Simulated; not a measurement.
# Ni4Sn2V, PBE: a self-consistent calculation at fixed positions

Program: an electronic-structure code (development build), plane waves with its own PAW datasets. The cell is a crystal's, with a point defect. It was generated, and needn't be a real material.

## Input

Lengths are in Å, energies in eV and positions fractional. Keys for the starting density, mixing and convergence are left out.

```yaml
crystal:
  lattice:
    - [-6.054931, 3.013745, 3.016087]
    - [3.026352, -0.014753, 3.028615]
    - [3.016123, 2.995583, -0.004524]
  atoms:
    - { symbol: Ni, position: [0.130882, 0.367208, 0.380148], spin: 2, spin_axis: [0.70952, 0.70469, -0.00106] }
    - { symbol: Ni, position: [0.632955, 0.899887, 0.863871], spin: -2, spin_axis: [0.70952, 0.70469, -0.00106] }
    - { symbol: Ni, position: [0.371834, 0.114838, 0.143093], spin: 2, spin_axis: [0.70952, 0.70469, -0.00106] }
    - { symbol: Ni, position: [0.865048, 0.590154, 0.623713], spin: -2, spin_axis: [0.70952, 0.70469, -0.00106] }
    - { symbol: Sn, position: [0.0047, 0.966833, 0.989509] }
    - { symbol: Sn, position: [0.495072, 0.486022, 0.525729] }
    - { symbol: V, position: [0.254849, 0.757468, 0.705255], spin: 2, spin_axis: [0.70952, 0.70469, -0.00106] }
kpoints:
  mp_grid: { grid: [3, 5, 5], shift: [0.5, 0.5, 0.5] }
magnetization:
  noncollinear: true
  spin_orbit: false
scf:
  occupations: { method: fermi_dirac }
hamiltonian:
  pseudopotentials: { kind: paw }
  xc: pbe
basis:
  ecutwfc: 420
```

## Result

- Free energy: -38319.6297 eV per cell, -5474.2328 eV per atom (its zero depends on the PAW datasets)
- Energy extrapolated to zero smearing: -38319.5003 eV per cell
- Valence electrons: 113
- k-points at the start of the run: 38
- Spin: spinor wavefunctions
- Total spin moment of the cell: about (0.8, 0.8, 0.0) μB

Electrons near each atom are the smooth valence density's integral over a sphere (radii in Å: Ni 1.38, Sn 1.40, V 1.40). The spheres may overlap, only waves up to 11 Å⁻¹ are summed, and the values aren't ionic charges. The spin moments are the program's own, under a smooth weight round each atom that overlaps its neighbours', so an atom can show some of a neighbour's spin and they needn't add up to the total.

| Atom | Electrons | Spin moment (x, y, z), μB |
|---|---|---|
| Ni 1 | 17.81 | 0.07, 0.07, 0.00 |
| Ni 2 | 17.55 | 0.07, 0.07, 0.00 |
| Ni 3 | 17.82 | 0.06, 0.06, 0.00 |
| Ni 4 | 17.52 | 0.07, 0.07, 0.00 |
| Sn 5 | 12.56 | 0.00, 0.00, 0.00 |
| Sn 6 | 12.61 | 0.00, 0.00, 0.00 |
| V 7 | 12.25 | 0.44, 0.43, 0.00 |

Long-wave Fourier components of the smooth valence density, as its integral over the cell times exp(-iG·r), in electrons:

| h k l | d, Å | Re | Im |
|---|---|---|---|
| 1 0 0 | 6.970 | -0.73 | -11.9 |
| 0 1 0 | 3.655 | 0.94 | 6.43 |
| 1 -1 -1 | 3.640 | 3.73 | 8.48 |
| 0 0 1 | 3.626 | -4.97 | 11.0 |
| 1 -1 0 | 3.498 | 5.65 | -2.79 |
| 2 0 0 | 3.485 | 4.17 | 0.58 |
| 1 0 -1 | 3.482 | 13.9 | 3.77 |
| 0 1 1 | 3.475 | 12.5 | -0.01 |
| 1 1 0 | 3.027 | -29.2 | -0.52 |
| 2 -1 -1 | 3.024 | -30.6 | -2.48 |
| 1 0 1 | 3.004 | -30.1 | 2.33 |
| 2 -1 0 | 2.776 | 0.76 | 3.58 |
| 2 0 -1 | 2.773 | 1.43 | 5.55 |
| 1 1 1 | 2.760 | -0.23 | 14.1 |

This state isn't known to be the ground state.
